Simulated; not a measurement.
# CdAg2S4Sb, a composed functional: a self-consistent calculation at fixed positions

Program: an electronic-structure code (development build), plane waves with its own PAW datasets. The cell is a known structure type with other elements put in, at an estimated volume. It was generated, and needn't be a real material.

## Input

Lengths are in Å, energies in eV and positions fractional. Keys for the starting density, mixing and convergence are left out.

```yaml
crystal:
  lattice:
    - [-3.368162, 3.368162, 4.127295]
    - [3.368162, -3.368162, 4.127295]
    - [3.368162, 3.368162, -4.127295]
  atoms:
    - { symbol: Cd, position: [0.0, 0.0, 0.0] }
    - { symbol: Ag, position: [0.75, 0.25, 0.5] }
    - { symbol: Ag, position: [0.25, 0.75, 0.5] }
    - { symbol: S, position: [0.857, 0.459, 0.0] }
    - { symbol: S, position: [0.541, 0.541, 0.398] }
    - { symbol: S, position: [0.459, 0.857, 0.0] }
    - { symbol: S, position: [0.143, 0.143, 0.602] }
    - { symbol: Sb, position: [0.5, 0.5, 0.0] }
kpoints:
  mp_grid: { grid: [2, 2, 3], shift: [0, 0, 0] }
magnetization:
  spin_polarized: false
scf:
  occupations: { method: fermi_dirac }
hamiltonian:
  pseudopotentials: { kind: paw }
  xc:
    exchange: pbe
    correlation: pbe
    exx: { coeff: 0.32, omega: 0.257 }
basis:
  ecutwfc: 420
```

## Result

The hybrid ran on the mesh above. Its free energy and density were then corrected to a 4×4×4 mesh, by adding the change that a PBE run showed between the two meshes.

- Free energy: -33549.6424 eV per cell, -4193.7053 eV per atom (its zero depends on the PAW datasets)
- Valence electrons: 97
- k-points at the start of the run: 6
- Spin: not polarised

Electrons near each atom are the smooth valence density's integral over a sphere (radii in Å: Cd 1.40, Ag 1.40, S 1.32, Sb 1.40). The spheres may overlap, only waves up to 11 Å⁻¹ are summed, and the values aren't ionic charges.

| Atom | Electrons |
|---|---|
| Cd 1 | 18.46 |
| Ag 2 | 18.07 |
| Ag 3 | 18.07 |
| S 4 | 5.41 |
| S 5 | 5.41 |
| S 6 | 5.41 |
| S 7 | 5.41 |
| Sb 8 | 13.43 |

Long-wave Fourier components of the smooth valence density, as its integral over the cell times exp(-iG·r), in electrons:

| h k l | d, Å | Re | Im |
|---|---|---|---|
| 0 1 0 | 5.219 | 2.01 | 0.00 |
| 0 1 -1 | 5.219 | 2.01 | 0.00 |
| 1 0 0 | 5.219 | 2.01 | 0.00 |
| 1 0 -1 | 5.219 | 2.01 | 0.00 |
| 0 0 1 | 4.763 | -1.85 | 0.00 |
| 1 -1 0 | 4.763 | -1.85 | 0.00 |
| 1 1 -1 | 4.127 | -9.73 | 0.00 |
| 1 -1 1 | 3.368 | 41.3 | 0.00 |
| 1 -1 -1 | 3.368 | 41.3 | 0.00 |
| 0 2 -1 | 3.119 | 48.4 | 9.30 |
| 1 1 0 | 3.119 | 48.4 | -9.29 |
| 1 1 -2 | 3.119 | 48.4 | -9.30 |
| 2 0 -1 | 3.119 | 48.4 | 9.30 |
| 0 1 1 | 2.830 | 5.87 | 4.67 |

This state isn't known to be the ground state.
